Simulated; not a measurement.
# W2BiAuF8, a composed functional: a self-consistent calculation at fixed positions

Program: an electronic-structure code (development build), plane waves with its own PAW datasets. The cell is a slab in vacuum. It was generated, and needn't be a real material.

## Input

Lengths are in Å, energies in eV and positions fractional. Keys for the starting density, mixing and convergence are left out.

```yaml
crystal:
  lattice:
    - [6.582686, 0.0, 0.0]
    - [-0.013679, -5.586248, 0.0]
    - [0.0, 0.0, 18.313833]
  atoms:
    - { symbol: W, position: [0.699375, 0.966286, 0.267451] }
    - { symbol: W, position: [0.048481, 0.503326, 0.262354] }
    - { symbol: Bi, position: [0.535848, 0.488066, 0.128749] }
    - { symbol: Au, position: [0.068558, 0.98061, 0.128275] }
    - { symbol: F, position: [0.13787, 0.152477, 0.022561] }
    - { symbol: F, position: [0.878389, 0.575225, 0.032652] }
    - { symbol: F, position: [0.575185, 0.791112, 0.20122] }
    - { symbol: F, position: [0.976955, 0.810423, 0.196804] }
    - { symbol: F, position: [0.228813, 0.352767, 0.191378] }
    - { symbol: F, position: [0.587797, 0.043332, 0.040276] }
    - { symbol: F, position: [0.780658, 0.3022, 0.208651] }
    - { symbol: F, position: [0.342109, 0.652634, 0.020944] }
kpoints:
  mp_grid: { grid: [3, 3, 1], shift: [0.0, 0.5, 0.0] }
magnetization:
  spin_polarized: false
scf:
  occupations: { method: fermi_dirac }
  lower_state_search: "off"
hamiltonian:
  pseudopotentials: { kind: paw }
  xc: { exchange: r2scan, correlation: pbesol }
basis:
  ecutwfc: 500
```

## Result

- Free energy: -52885.3057 eV per cell, -4407.1088 eV per atom (its zero depends on the PAW datasets)
- Energy extrapolated to zero smearing: -52885.0475 eV per cell
- Valence electrons: 118
- k-points at the start of the run: 5
- Spin: not polarised

Electrons near each atom are the smooth valence density's integral over a sphere (radii in Å: W 1.40, Bi 1.40, Au 1.40, F 0.96). The spheres may overlap, only waves up to 11 Å⁻¹ are summed, and the values aren't ionic charges.

| Atom | Electrons |
|---|---|
| W 1 | 12.43 |
| W 2 | 12.04 |
| Bi 3 | 12.31 |
| Au 4 | 18.36 |
| F 5 | 6.53 |
| F 6 | 6.48 |
| F 7 | 6.91 |
| F 8 | 7.02 |
| F 9 | 6.76 |
| F 10 | 6.50 |
| F 11 | 6.73 |
| F 12 | 6.51 |

Long-wave Fourier components of the smooth valence density, as its integral over the cell times exp(-iG·r), in electrons:

| h k l | d, Å | Re | Im |
|---|---|---|---|
| 0 0 1 | 18.314 | 56.8 | -82.3 |
| 0 0 2 | 9.157 | -22.3 | -52.2 |
| 1 0 0 | 6.583 | 13.5 | 4.81 |
| 1 0 1 | 6.195 | 11.5 | -18.2 |
| 1 0 -1 | 6.195 | -6.00 | 6.14 |
| 0 0 3 | 6.105 | -13.7 | 4.67 |
| 0 1 0 | 5.586 | 2.80 | 5.89 |
| 1 0 2 | 5.345 | -13.3 | -17.4 |
| 1 0 -2 | 5.345 | -4.98 | -9.79 |
| 0 1 1 | 5.343 | 6.82 | 0.49 |
| 0 1 -1 | 5.343 | -1.76 | 3.61 |
| 0 1 2 | 4.769 | 3.22 | -5.19 |
| 0 1 -2 | 4.769 | 0.43 | 1.64 |
| 0 0 4 | 4.579 | 19.3 | 1.84 |

This state isn't known to be the ground state.
